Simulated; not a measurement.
# Ga4H4Ge4Ca4, PBE: a self-consistent calculation at fixed positions

Program: an electronic-structure code (development build), plane waves with its own PAW datasets. The cell is strained, with displaced atoms. It was generated, and needn't be a real material.

## Input

Lengths are in Å, energies in eV and positions fractional. Keys for the starting density, mixing and convergence are left out.

```yaml
crystal:
  lattice:
    - [4.202664, 7.267122, -0.043561]
    - [-4.255598, 7.297683, 0.007207]
    - [-0.029351, -0.012134, 4.917644]
  atoms:
    - { symbol: Ga, position: [0.325093, 0.317993, 0.558522] }
    - { symbol: Ga, position: [0.336536, 0.829264, 0.560447] }
    - { symbol: Ga, position: [0.837494, 0.337218, 0.562864] }
    - { symbol: Ga, position: [0.845941, 0.822942, 0.541368] }
    - { symbol: H, position: [0.339265, 0.329003, 0.911339] }
    - { symbol: H, position: [0.332224, 0.824407, 0.942021] }
    - { symbol: H, position: [0.838812, 0.348103, 0.933832] }
    - { symbol: H, position: [0.832376, 0.855658, 0.89939] }
    - { symbol: Ge, position: [0.174705, 0.165828, 0.418523] }
    - { symbol: Ge, position: [0.191943, 0.63884, 0.424779] }
    - { symbol: Ge, position: [0.671523, 0.156613, 0.438526] }
    - { symbol: Ge, position: [0.675974, 0.647719, 0.396449] }
    - { symbol: Ca, position: [0.988827, 0.000817, 0.99856] }
    - { symbol: Ca, position: [0.005688, 0.496113, 0.036748] }
    - { symbol: Ca, position: [0.517439, 0.985639, 0.981036] }
    - { symbol: Ca, position: [0.498947, 0.49317, 0.996982] }
kpoints:
  mp_grid: { grid: [3, 3, 4], shift: [0.5, 0.0, 0.5] }
magnetization:
  spin_polarized: false
scf:
  occupations: { method: fermi_dirac }
  lower_state_search: "off"
hamiltonian:
  pseudopotentials: { kind: paw }
  xc: pbe
basis:
  ecutwfc: 420
```

## Result

- Free energy: -39649.1249 eV per cell, -2478.0703 eV per atom (its zero depends on the PAW datasets)
- Energy extrapolated to zero smearing: -39649.1196 eV per cell
- Valence electrons: 152
- k-points at the start of the run: 18
- Spin: not polarised

Electrons near each atom are the smooth valence density's integral over a sphere (radii in Å: Ga 1.40, H 0.66, Ge 1.40, Ca 1.40). The spheres may overlap, only waves up to 11 Å⁻¹ are summed, and the values aren't ionic charges.

| Atom | Electrons |
|---|---|
| Ga 1 | 12.31 |
| Ga 2 | 12.11 |
| Ga 3 | 12.17 |
| Ga 4 | 12.15 |
| H 5 | 0.67 |
| H 6 | 0.64 |
| H 7 | 0.65 |
| H 8 | 0.67 |
| Ge 9 | 13.10 |
| Ge 10 | 13.05 |
| Ge 11 | 13.00 |
| Ge 12 | 13.03 |
| Ca 13 | 8.37 |
| Ca 14 | 8.38 |
| Ca 15 | 8.37 |
| Ca 16 | 8.39 |

Long-wave Fourier components of the smooth valence density, as its integral over the cell times exp(-iG·r), in electrons:

| h k l | d, Å | Re | Im |
|---|---|---|---|
| 0 1 0 | 7.337 | -2.61 | -1.42 |
| 1 0 0 | 7.291 | 0.01 | -0.28 |
| 1 1 0 | 7.282 | -2.12 | 0.39 |
| 0 0 1 | 4.917 | -50.1 | -6.95 |
| 1 -1 0 | 4.229 | 0.48 | 2.86 |
| 1 2 0 | 4.224 | -0.22 | 4.47 |
| 2 1 0 | 4.197 | -0.39 | 1.74 |
| 1 0 -1 | 4.101 | -1.49 | 4.08 |
| 0 1 1 | 4.100 | 3.17 | 5.99 |
| 1 1 -1 | 4.085 | 2.73 | -2.78 |
| 0 1 -1 | 4.070 | -0.91 | -2.11 |
| 1 1 1 | 4.066 | 0.37 | 2.24 |
| 1 0 1 | 4.053 | 0.36 | 0.43 |
| 0 2 0 | 3.669 | -12.9 | -2.83 |

This state isn't known to be the ground state.
